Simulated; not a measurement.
# Rb2KF6V, PBE: a self-consistent calculation at fixed positions

Program: an electronic-structure code (development build), plane waves with its own PAW datasets. The cell is a slab in vacuum. It was generated, and needn't be a real material.

## Input

Lengths are in Å, energies in eV and positions fractional. Keys for the starting density, mixing and convergence are left out.

```yaml
crystal:
  lattice:
    - [6.24487, 0.0, 0.0]
    - [3.216275, -5.417397, 0.0]
    - [0.0, 0.0, 18.047341]
  atoms:
    - { symbol: Rb, position: [0.424309, 0.477442, 0.179455] }
    - { symbol: Rb, position: [0.791828, 0.782753, 0.042932] }
    - { symbol: K, position: [0.760406, 0.803003, 0.242321] }
    - { symbol: F, position: [0.395858, 0.974546, 0.166778] }
    - { symbol: F, position: [0.947366, 0.423641, 0.171544] }
    - { symbol: F, position: [0.819345, 0.273645, 0.042608] }
    - { symbol: F, position: [0.267972, 0.817864, 0.039935] }
    - { symbol: F, position: [0.288074, 0.270275, 0.039482] }
    - { symbol: F, position: [0.973919, 0.97121, 0.16884] }
    - { symbol: V, position: [0.111972, 0.143642, 0.104952] }
kpoints:
  mp_grid: { grid: [4, 4, 1], shift: [0.5, 0.5, 0.0] }
magnetization:
  spin_polarized: false
scf:
  occupations: { method: fermi_dirac }
  lower_state_search: "off"
hamiltonian:
  pseudopotentials: { kind: paw }
  xc: pbe
basis:
  ecutwfc: 420
```

## Result

- Free energy: -15844.1734 eV per cell, -1584.4173 eV per atom (its zero depends on the PAW datasets)
- Energy extrapolated to zero smearing: -15843.9781 eV per cell
- Valence electrons: 82
- k-points at the start of the run: 8
- Spin: not polarised

Electrons near each atom are the smooth valence density's integral over a sphere (radii in Å: Rb 1.40, K 1.40, F 0.96, V 1.40). The spheres may overlap, only waves up to 11 Å⁻¹ are summed, and the values aren't ionic charges.

| Atom | Electrons |
|---|---|
| Rb 1 | 7.43 |
| Rb 2 | 7.44 |
| K 3 | 7.89 |
| F 4 | 6.73 |
| F 5 | 6.72 |
| F 6 | 6.66 |
| F 7 | 6.64 |
| F 8 | 6.64 |
| F 9 | 6.69 |
| V 10 | 12.61 |

Long-wave Fourier components of the smooth valence density, as its integral over the cell times exp(-iG·r), in electrons:

| h k l | d, Å | Re | Im |
|---|---|---|---|
| 0 0 1 | 18.047 | 53.3 | -50.2 |
| 0 0 2 | 9.024 | 4.08 | -50.6 |
| 0 0 3 | 6.016 | -13.1 | -19.4 |
| 1 1 0 | 5.451 | -5.20 | -13.2 |
| 0 1 0 | 5.417 | 11.9 | -4.02 |
| 1 0 0 | 5.370 | 12.5 | -4.40 |
| 1 1 1 | 5.218 | -7.64 | -7.26 |
| 1 1 -1 | 5.218 | 6.76 | -16.4 |
| 0 1 1 | 5.189 | 8.20 | -14.8 |
| 0 1 -1 | 5.189 | 8.49 | -0.36 |
| 1 0 1 | 5.147 | 8.97 | -15.1 |
| 1 0 -1 | 5.147 | 9.95 | -0.13 |
| 1 1 2 | 4.666 | -9.89 | -5.40 |
| 1 1 -2 | 4.666 | 17.7 | -4.86 |

This state isn't known to be the ground state.
